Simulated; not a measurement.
# Ge2Mg4, PBE: a self-consistent calculation at fixed positions

Program: an electronic-structure code (development build), plane waves with its own PAW datasets. The cell is disordered. It was generated, and needn't be a real material.

## Input

Lengths are in Å, energies in eV and positions fractional. Keys for the starting density, mixing and convergence are left out.

```yaml
crystal:
  lattice:
    - [5.548651, 0.510737, 0.323473]
    - [-0.186049, 5.399326, -0.429449]
    - [0.043651, 0.258635, 4.697009]
  atoms:
    - { symbol: Ge, position: [0.457522, 0.868849, 0.373953] }
    - { symbol: Ge, position: [0.995079, 0.589551, 0.523066] }
    - { symbol: Mg, position: [0.001152, 0.079523, 0.332097] }
    - { symbol: Mg, position: [0.551923, 0.37076, 0.467813] }
    - { symbol: Mg, position: [0.245122, 0.456987, 0.994899] }
    - { symbol: Mg, position: [0.702272, 0.976612, 0.857002] }
kpoints:
  mp_grid: { grid: [3, 4, 4], shift: [0.5, 0.5, 0.5] }
magnetization:
  spin_polarized: false
scf:
  occupations: { method: fermi_dirac }
  lower_state_search: "off"
hamiltonian:
  pseudopotentials: { kind: paw }
  xc: pbe
basis:
  ecutwfc: 420
```

## Result

- Free energy: -16284.6109 eV per cell, -2714.1018 eV per atom (its zero depends on the PAW datasets)
- Energy extrapolated to zero smearing: -16284.5712 eV per cell
- Valence electrons: 68
- k-points at the start of the run: 24
- Spin: not polarised

Electrons near each atom are the smooth valence density's integral over a sphere (radii in Å: Ge 1.40, Mg 1.40). The spheres may overlap, only waves up to 11 Å⁻¹ are summed, and the values aren't ionic charges.

| Atom | Electrons |
|---|---|
| Ge 1 | 12.79 |
| Ge 2 | 12.78 |
| Mg 3 | 8.91 |
| Mg 4 | 8.93 |
| Mg 5 | 8.86 |
| Mg 6 | 8.88 |

Long-wave Fourier components of the smooth valence density, as its integral over the cell times exp(-iG·r), in electrons:

| h k l | d, Å | Re | Im |
|---|---|---|---|
| 1 0 0 | 5.559 | -1.42 | -0.51 |
| 0 1 0 | 5.410 | -0.18 | 4.06 |
| 0 0 1 | 4.690 | -18.7 | -8.83 |
| 1 1 0 | 3.987 | -6.64 | 10.3 |
| 1 -1 0 | 3.776 | -7.55 | 11.5 |
| 1 0 1 | 3.722 | -8.32 | -1.86 |
| 0 1 -1 | 3.595 | 3.35 | 0.36 |
| 0 1 1 | 3.495 | 2.57 | -10.5 |
| 1 0 -1 | 3.461 | 5.76 | -5.58 |
| 1 1 1 | 3.086 | -16.3 | 3.26 |
| 1 -1 1 | 3.047 | 9.16 | 15.5 |
| 1 1 -1 | 2.991 | 12.5 | 17.3 |
| 1 -1 -1 | 2.846 | 8.00 | 19.2 |
| 2 0 0 | 2.779 | 16.9 | -3.26 |

This state isn't known to be the ground state.
